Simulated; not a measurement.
# FO6Mg2P2, a composed functional: a self-consistent calculation at fixed positions

Program: an electronic-structure code (development build), plane waves with its own PAW datasets. The cell is a crystal's, with a point defect. It was generated, and needn't be a real material.

## Input

Lengths are in Å, energies in eV and positions fractional. Keys for the starting density, mixing and convergence are left out.

```yaml
crystal:
  lattice:
    - [3.166156, 4.128302, 0.048519]
    - [3.20266, -4.156915, -0.054636]
    - [1.080816, -0.059337, -4.326951]
  atoms:
    - { symbol: F, position: [0.005733, 0.007424, 0.988083] }
    - { symbol: O, position: [0.388273, 0.038812, 0.31367] }
    - { symbol: O, position: [0.903253, 0.594554, 0.747622] }
    - { symbol: O, position: [0.620016, 0.917278, 0.738642] }
    - { symbol: O, position: [0.108723, 0.416335, 0.241528] }
    - { symbol: Mg, position: [0.29999, 0.694457, 0.499022] }
    - { symbol: Mg, position: [0.701445, 0.291287, 0.4877] }
    - { symbol: P, position: [0.203866, 0.220575, 0.106585] }
    - { symbol: P, position: [0.786283, 0.764575, 0.917993] }
    - { symbol: O, position: [0.421658, 0.386553, 0.809365] }
    - { symbol: O, position: [0.576511, 0.598431, 0.202283] }
kpoints:
  mp_grid: { grid: [4, 4, 4], shift: [0.5, 0.5, 0.0] }
magnetization:
  spin_polarized: false
scf:
  occupations: { method: fermi_dirac }
  lower_state_search: "off"
hamiltonian:
  pseudopotentials: { kind: paw }
  xc: { exchange: { pbe: 0.46, slater: 0.54 }, correlation: pbe }
total_charge: -1
basis:
  ecutwfc: 420
```

## Result

- Free energy: -9399.2332 eV per cell, -854.4757 eV per atom (its zero depends on the PAW datasets)
- Energy extrapolated to zero smearing: -9399.2274 eV per cell
- Valence electrons: 74
- k-points at the start of the run: 32
- Spin: not polarised

Electrons near each atom are the smooth valence density's integral over a sphere (radii in Å: F 0.96, O 0.95, Mg 1.40, P 1.39). The spheres may overlap, only waves up to 11 Å⁻¹ are summed, and the values aren't ionic charges.

| Atom | Electrons |
|---|---|
| F 1 | 7.08 |
| O 2 | 5.82 |
| O 3 | 6.00 |
| O 4 | 5.95 |
| O 5 | 6.04 |
| Mg 6 | 10.03 |
| Mg 7 | 9.52 |
| P 8 | 9.67 |
| P 9 | 10.33 |
| O 10 | 5.90 |
| O 11 | 5.97 |

Long-wave Fourier components of the smooth valence density, as its integral over the cell times exp(-iG·r), in electrons:

| h k l | d, Å | Re | Im |
|---|---|---|---|
| 0 1 0 | 4.958 | -5.58 | 0.84 |
| 1 0 0 | 4.946 | -6.38 | -0.34 |
| 0 0 1 | 4.325 | -4.37 | -0.41 |
| 1 -1 0 | 4.141 | 0.19 | 0.95 |
| 0 1 1 | 3.663 | -0.27 | 0.69 |
| 1 0 1 | 3.591 | 0.49 | 1.30 |
| 1 1 0 | 3.089 | 2.61 | -0.23 |
| 1 -1 -1 | 3.029 | 21.2 | -0.92 |
| 1 0 -1 | 2.999 | 17.7 | -0.06 |
| 0 1 -1 | 2.965 | 10.1 | -0.83 |
| 1 -1 1 | 2.954 | 25.2 | 2.23 |
| 1 1 1 | 2.865 | -18.4 | -1.30 |
| 1 -2 0 | 2.523 | 7.77 | -0.07 |
| 2 -1 0 | 2.518 | 8.76 | -0.08 |

This state isn't known to be the ground state.
